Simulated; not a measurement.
# V2Ge2Pr, PBE: a self-consistent calculation at fixed positions

Program: an electronic-structure code (development build), plane waves with its own PAW datasets. The cell is a known structure type with other elements put in, at an estimated volume. It was generated, and needn't be a real material.

## Input

Lengths are in Å, energies in eV and positions fractional. Keys for the starting density, mixing and convergence are left out.

```yaml
crystal:
  lattice:
    - [0.0, 4.1390067, 0.0]
    - [4.1390067, 0.0, 0.0]
    - [2.06950385, 2.06950385, -5.32761035]
  atoms:
    - { symbol: V, position: [0.75, 0.25, 0.5], spin: 3.15 }
    - { symbol: V, position: [0.25, 0.75, 0.5], spin: 3.15 }
    - { symbol: Ge, position: [0.372, 0.372, 0.256] }
    - { symbol: Ge, position: [0.628, 0.628, 0.744] }
    - { symbol: Pr, position: [0.0, 0.0, 0.0], spin: -0.8 }
kpoints:
  mp_grid: { grid: [5, 5, 4], shift: [0.5, 0.5, 0.0] }
magnetization:
  spin_polarized: true
scf:
  occupations: { method: fermi_dirac }
hamiltonian:
  pseudopotentials: { kind: paw }
  xc: pbe
basis:
  ecutwfc: 420
```

## Result

- Free energy: -21351.3338 eV per cell, -4270.2668 eV per atom (its zero depends on the PAW datasets)
- Valence electrons: 67
- Spin: collinear
- Total spin moment of the cell: about -2.3 μB

Electrons near each atom are the smooth valence density's integral over a sphere (radii in Å: V 1.40, Ge 1.40, Pr 1.40). The spheres may overlap, only waves up to 11 Å⁻¹ are summed, and the values aren't ionic charges. The spin moments are the program's own, from other spheres that don't overlap.

| Atom | Electrons | Spin moment, μB |
|---|---|---|
| V 1 | 12.39 | -0.04 |
| V 2 | 12.39 | -0.04 |
| Ge 3 | 13.41 | 0.01 |
| Ge 4 | 13.41 | 0.01 |
| Pr 5 | 10.44 | -2.06 |

Long-wave Fourier components of the smooth valence density, as its integral over the cell times exp(-iG·r), in electrons:

| h k l | d, Å | Re | Im |
|---|---|---|---|
| 0 0 1 | 5.328 | -13.6 | 0.00 |
| 0 1 0 | 3.858 | -7.70 | 0.00 |
| 1 0 0 | 3.858 | -7.70 | 0.00 |
| 0 1 1 | 3.858 | -7.70 | 0.00 |
| 1 0 1 | 3.858 | -7.70 | 0.00 |
| 1 1 1 | 2.927 | 8.16 | 0.00 |
| 1 -1 0 | 2.927 | 8.16 | 0.00 |
| 0 1 2 | 2.695 | 18.3 | 0.00 |
| 0 1 -1 | 2.695 | 18.3 | 0.00 |
| 1 0 2 | 2.695 | 18.3 | 0.00 |
| 1 0 -1 | 2.695 | 18.3 | 0.00 |
| 0 0 2 | 2.664 | 1.69 | 0.00 |
| 1 1 2 | 2.565 | 18.3 | 0.00 |
| 1 1 0 | 2.565 | 18.3 | 0.00 |

This state isn't known to be the ground state. An open f shell has many self-consistent states, and a run often ends in a higher one.
